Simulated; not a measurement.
# Pb2W2O8, RPBE with spin-orbit coupling: a self-consistent calculation at fixed positions

Program: an electronic-structure code (development build), plane waves with its own PAW datasets. The cell matches entry 9009813 of the Crystallography Open Database, at 1.034 times its volume per atom.

## Input

Lengths are in Å, energies in eV and positions fractional. Keys for the starting density, mixing and convergence are left out.

```yaml
crystal:
  lattice:
    - [0.0, 5.493907, 0.0]
    - [5.493907, 0.0, 0.0]
    - [2.746954, 2.746954, -6.092286]
  atoms:
    - { symbol: Pb, position: [0.875, 0.625, 0.75] }
    - { symbol: Pb, position: [0.125, 0.375, 0.25] }
    - { symbol: W, position: [0.375, 0.125, 0.75] }
    - { symbol: W, position: [0.625, 0.875, 0.25] }
    - { symbol: O, position: [0.14927, 0.27499, 0.91834] }
    - { symbol: O, position: [0.77499, 0.93239, 0.41834] }
    - { symbol: O, position: [0.43239, 0.80667, 0.91834] }
    - { symbol: O, position: [0.30667, 0.64927, 0.41834] }
    - { symbol: O, position: [0.85073, 0.72501, 0.08166] }
    - { symbol: O, position: [0.22501, 0.06761, 0.58166] }
    - { symbol: O, position: [0.56761, 0.19333, 0.08166] }
    - { symbol: O, position: [0.69333, 0.35073, 0.58166] }
kpoints:
  mp_grid: { grid: [4, 4, 3], shift: [0.0, 0.0, 0.5] }
magnetization:
  noncollinear: true
  spin_orbit: true
scf:
  occupations: { method: fermi_dirac }
hamiltonian:
  pseudopotentials: { kind: paw_fr }
  xc: rpbe
basis:
  ecutwfc: 420
```

## Result

- Free energy: -49321.4878 eV per cell, -4110.1240 eV per atom (its zero depends on the PAW datasets)
- Energy extrapolated to zero smearing: -49321.4878 eV per cell
- Valence electrons: 104
- k-points at the start of the run: 26
- Spin: spinor wavefunctions, with every site's spin moment under 0.01 μB

Electrons near each atom are the smooth valence density's integral over a sphere (radii in Å: Pb 1.40, W 1.40, O 0.95). The spheres may overlap, only waves up to 11 Å⁻¹ are summed, and the values aren't ionic charges.

| Atom | Electrons |
|---|---|
| Pb 1 | 11.76 |
| Pb 2 | 11.76 |
| W 3 | 13.65 |
| W 4 | 13.65 |
| O 5 | 5.72 |
| O 6 | 5.72 |
| O 7 | 5.72 |
| O 8 | 5.72 |
| O 9 | 5.72 |
| O 10 | 5.72 |
| O 11 | 5.72 |
| O 12 | 5.72 |

Long-wave Fourier components of the smooth valence density, as its integral over the cell times exp(-iG·r), in electrons:

| h k l | d, Å | Re | Im |
|---|---|---|---|
| 1 0 0 | 5.008 | -5.38 | 0.00 |
| 0 1 0 | 5.008 | 5.38 | 0.00 |
| 0 1 1 | 5.008 | 5.38 | 0.00 |
| 1 0 1 | 5.008 | 5.38 | 0.00 |
| 1 1 0 | 3.276 | -32.9 | 0.00 |
| 1 -1 1 | 3.276 | 32.9 | 0.00 |
| 1 -1 -1 | 3.276 | -32.9 | 0.00 |
| 1 1 2 | 3.276 | 32.9 | 0.00 |
| 0 1 -1 | 3.266 | -6.52 | 0.00 |
| 1 0 -1 | 3.266 | -6.52 | 0.00 |
| 0 1 2 | 3.266 | -6.52 | 0.00 |
| 1 0 2 | 3.266 | 6.52 | 0.00 |
| 0 0 2 | 3.046 | -10.9 | 0.00 |
| 0 2 1 | 2.747 | 6.55 | 0.00 |

This state isn't known to be the ground state.
